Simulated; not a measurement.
# C2Cl2O4Pb2, PBE: a self-consistent calculation at fixed positions

Program: an electronic-structure code (development build), plane waves with its own PAW datasets. The cell is strained, with displaced atoms. It was generated, and needn't be a real material.

## Input

Lengths are in Å, energies in eV and positions fractional. Keys for the starting density, mixing and convergence are left out.

```yaml
crystal:
  lattice:
    - [3.088343, 3.011266, 0.006898]
    - [2.99515, -2.916966, 0.093529]
    - [0.721111, 0.152066, -9.646883]
  atoms:
    - { symbol: C, position: [0.639183, 0.376599, 0.503402] }
    - { symbol: C, position: [0.357965, 0.635938, 0.487832] }
    - { symbol: Cl, position: [0.281062, 0.254259, 0.888076] }
    - { symbol: Cl, position: [0.715946, 0.7157, 0.114634] }
    - { symbol: O, position: [0.798986, 0.330142, 0.61404] }
    - { symbol: O, position: [0.651931, 0.208239, 0.377408] }
    - { symbol: O, position: [0.218322, 0.677848, 0.379955] }
    - { symbol: O, position: [0.340268, 0.770657, 0.605553] }
    - { symbol: Pb, position: [0.78146, 0.790847, 0.766498] }
    - { symbol: Pb, position: [0.194018, 0.213184, 0.221386] }
kpoints:
  mp_grid: { grid: [4, 4, 2], shift: [0.5, 0.0, 0.0] }
magnetization:
  spin_polarized: false
scf:
  occupations: { method: fermi_dirac }
  lower_state_search: "off"
hamiltonian:
  pseudopotentials: { kind: paw }
  xc: pbe
basis:
  ecutwfc: 420
```

## Result

- Free energy: -28744.2338 eV per cell, -2874.4234 eV per atom (its zero depends on the PAW datasets)
- Energy extrapolated to zero smearing: -28744.2338 eV per cell
- Valence electrons: 74
- k-points at the start of the run: 16
- Spin: not polarised

Electrons near each atom are the smooth valence density's integral over a sphere (radii in Å: C 1.06, Cl 1.28, O 0.95, Pb 1.40). The spheres may overlap, only waves up to 11 Å⁻¹ are summed, and the values aren't ionic charges.

| Atom | Electrons |
|---|---|
| C 1 | 4.73 |
| C 2 | 5.48 |
| Cl 3 | 6.17 |
| Cl 4 | 6.17 |
| O 5 | 5.84 |
| O 6 | 5.71 |
| O 7 | 5.96 |
| O 8 | 5.92 |
| Pb 9 | 11.71 |
| Pb 10 | 11.71 |

Long-wave Fourier components of the smooth valence density, as its integral over the cell times exp(-iG·r), in electrons:

| h k l | d, Å | Re | Im |
|---|---|---|---|
| 0 0 1 | 9.654 | -11.2 | -0.81 |
| 0 0 2 | 4.827 | -9.88 | -1.00 |
| 1 0 0 | 4.304 | -3.60 | 0.07 |
| 0 1 0 | 4.180 | -3.06 | 0.24 |
| 1 0 1 | 4.025 | -7.71 | -0.75 |
| 0 1 1 | 3.862 | -6.44 | -1.04 |
| 1 0 -1 | 3.843 | 17.5 | 0.22 |
| 0 1 -1 | 3.810 | 17.0 | -1.69 |
| 1 0 2 | 3.317 | -2.74 | -2.81 |
| 0 0 3 | 3.218 | -4.44 | 0.12 |
| 0 1 2 | 3.189 | -3.38 | 1.52 |
| 0 1 -2 | 3.131 | -10.5 | -0.74 |
| 1 0 -2 | 3.117 | -12.0 | 0.16 |
| 1 1 0 | 3.036 | -2.55 | -1.63 |

This state isn't known to be the ground state.
